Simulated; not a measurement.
# Cu4Ag2Si2S8, a composed functional: a self-consistent calculation at fixed positions

Program: an electronic-structure code (development build), plane waves with its own PAW datasets. The cell is a known structure type with other elements put in, then strained and with its atoms displaced. It was generated, and needn't be a real material.

## Input

Lengths are in Å, energies in eV and positions fractional. Keys for the starting density, mixing and convergence are left out.

```yaml
crystal:
  lattice:
    - [7.704467, -0.009921, -0.005426]
    - [-0.008537, 6.595499, 0.030166]
    - [-0.004479, 0.028937, 6.374652]
  atoms:
    - { symbol: Cu, position: [0.255639, 0.17537, 0.337803] }
    - { symbol: Cu, position: [0.251062, 0.828348, 0.844906] }
    - { symbol: Cu, position: [0.751026, 0.175678, 0.339626] }
    - { symbol: Cu, position: [0.750527, 0.826812, 0.844681] }
    - { symbol: Ag, position: [0.000461, 0.346035, 0.843943] }
    - { symbol: Ag, position: [0.501869, 0.653166, 0.338868] }
    - { symbol: Si, position: [0.998659, 0.67418, 0.339949] }
    - { symbol: Si, position: [0.500727, 0.325213, 0.84805] }
    - { symbol: S, position: [0.002867, 0.357269, 0.467146] }
    - { symbol: S, position: [0.503328, 0.650548, 0.969106] }
    - { symbol: S, position: [0.002662, 0.68145, 0.002055] }
    - { symbol: S, position: [0.506259, 0.318506, 0.497904] }
    - { symbol: S, position: [0.264733, 0.169407, 0.95824] }
    - { symbol: S, position: [0.226846, 0.826497, 0.458977] }
    - { symbol: S, position: [0.736068, 0.169781, 0.960159] }
    - { symbol: S, position: [0.763799, 0.825148, 0.455503] }
kpoints:
  mp_grid: { grid: [3, 3, 3], shift: [0.0, 0.5, 0.5] }
magnetization:
  spin_polarized: false
scf:
  occupations: { method: fermi_dirac }
  lower_state_search: "off"
hamiltonian:
  pseudopotentials: { kind: paw }
  xc:
    exchange: { pbe: { weight: 1.0, kappa: 0.876, mu: 0.2608 } }
    correlation: pbesol
basis:
  ecutwfc: 420
```

## Result

- Free energy: -50462.5187 eV per cell, -3153.9074 eV per atom (its zero depends on the PAW datasets)
- Energy extrapolated to zero smearing: -50462.3521 eV per cell
- Valence electrons: 170
- k-points at the start of the run: 14
- Spin: not polarised

Electrons near each atom are the smooth valence density's integral over a sphere (radii in Å: Cu 1.40, Ag 1.40, Si 1.40, S 1.32). The spheres may overlap, only waves up to 11 Å⁻¹ are summed, and the values aren't ionic charges.

| Atom | Electrons |
|---|---|
| Cu 1 | 18.41 |
| Cu 2 | 18.45 |
| Cu 3 | 18.45 |
| Cu 4 | 18.44 |
| Ag 5 | 18.20 |
| Ag 6 | 18.21 |
| Si 7 | 3.80 |
| Si 8 | 3.62 |
| S 9 | 5.44 |
| S 10 | 5.45 |
| S 11 | 5.51 |
| S 12 | 5.46 |
| S 13 | 5.46 |
| S 14 | 5.45 |
| S 15 | 5.45 |
| S 16 | 5.45 |

Long-wave Fourier components of the smooth valence density, as its integral over the cell times exp(-iG·r), in electrons:

| h k l | d, Å | Re | Im |
|---|---|---|---|
| 1 0 0 | 7.704 | -0.29 | 0.38 |
| 0 1 0 | 6.595 | 9.55 | -0.07 |
| 0 0 1 | 6.374 | 1.73 | -1.44 |
| 1 -1 0 | 5.017 | -0.10 | 19.0 |
| 1 1 0 | 5.004 | -0.49 | -19.7 |
| 1 0 -1 | 4.915 | 13.3 | -21.6 |
| 1 0 1 | 4.908 | 13.7 | 20.8 |
| 0 1 1 | 4.604 | -21.4 | 16.6 |
| 0 1 -1 | 4.563 | 23.3 | 15.6 |
| 1 -1 -1 | 3.957 | -7.06 | 12.8 |
| 1 1 1 | 3.948 | -7.37 | -12.6 |
| 1 -1 1 | 3.927 | -7.82 | -11.3 |
| 1 1 -1 | 3.925 | -8.17 | 10.9 |
| 2 0 0 | 3.852 | -31.0 | 0.15 |

This state isn't known to be the ground state.
